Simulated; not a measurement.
# Co4P4, r2SCAN: a self-consistent calculation at fixed positions

Program: an electronic-structure code (development build), plane waves with its own PAW datasets. The cell matches entry 9008928 of the Crystallography Open Database, at 0.994 times its volume per atom.

## Input

Lengths are in Å, energies in eV and positions fractional. Keys for the starting density, mixing and convergence are left out.

```yaml
crystal:
  lattice:
    - [5.588438, 0.0, 0.0]
    - [0.0, 5.066425, 0.0]
    - [0.0, 0.0, 3.274811]
  atoms:
    - { symbol: Co, position: [0.2, 0.005, 0.25] }
    - { symbol: Co, position: [0.8, 0.995, 0.75] }
    - { symbol: Co, position: [0.7, 0.495, 0.75] }
    - { symbol: Co, position: [0.3, 0.505, 0.25] }
    - { symbol: P, position: [0.57, 0.19, 0.25] }
    - { symbol: P, position: [0.43, 0.81, 0.75] }
    - { symbol: P, position: [0.07, 0.31, 0.75] }
    - { symbol: P, position: [0.93, 0.69, 0.25] }
kpoints:
  mp_grid: { grid: [3, 4, 6], shift: [0.0, 0.0, 0.0] }
magnetization:
  spin_polarized: false
scf:
  occupations: { method: fermi_dirac, width: 0.0511 }
  lower_state_search: "off"
hamiltonian:
  pseudopotentials: { kind: paw }
  xc: r2scan
basis:
  ecutwfc: 500
```

## Result

- Free energy: -23566.7621 eV per cell, -2945.8453 eV per atom (its zero depends on the PAW datasets)
- Energy extrapolated to zero smearing: -23566.7425 eV per cell
- Valence electrons: 88
- k-points at the start of the run: 24
- Spin: not polarised

Electrons near each atom are the smooth valence density's integral over a sphere (radii in Å: Co 1.39, P 1.39). The spheres may overlap, only waves up to 11 Å⁻¹ are summed, and the values aren't ionic charges.

| Atom | Electrons |
|---|---|
| Co 1 | 17.51 |
| Co 2 | 17.51 |
| Co 3 | 17.51 |
| Co 4 | 17.51 |
| P 5 | 5.06 |
| P 6 | 5.06 |
| P 7 | 5.06 |
| P 8 | 5.06 |

Long-wave Fourier components of the smooth valence density, as its integral over the cell times exp(-iG·r), in electrons:

| h k l | d, Å | Re | Im |
|---|---|---|---|
| 1 1 0 | 3.753 | 13.8 | 0.00 |
| 1 -1 0 | 3.753 | 13.8 | 0.00 |
| 1 0 1 | 2.825 | -44.1 | 0.00 |
| 1 0 -1 | 2.825 | 44.1 | 0.00 |
| 2 0 0 | 2.794 | -35.8 | 0.00 |
| 0 2 0 | 2.533 | 42.6 | 0.00 |
| 1 1 1 | 2.468 | 2.97 | 0.00 |
| 1 1 -1 | 2.468 | -2.97 | 0.00 |
| 1 -1 1 | 2.468 | -2.97 | 0.00 |
| 1 -1 -1 | 2.468 | 2.97 | 0.00 |
| 2 1 0 | 2.447 | -3.55 | 0.00 |
| 2 -1 0 | 2.447 | 3.55 | 0.00 |
| 1 2 0 | 2.307 | -1.60 | 0.00 |
| 1 -2 0 | 2.307 | 1.60 | 0.00 |

This state isn't known to be the ground state.
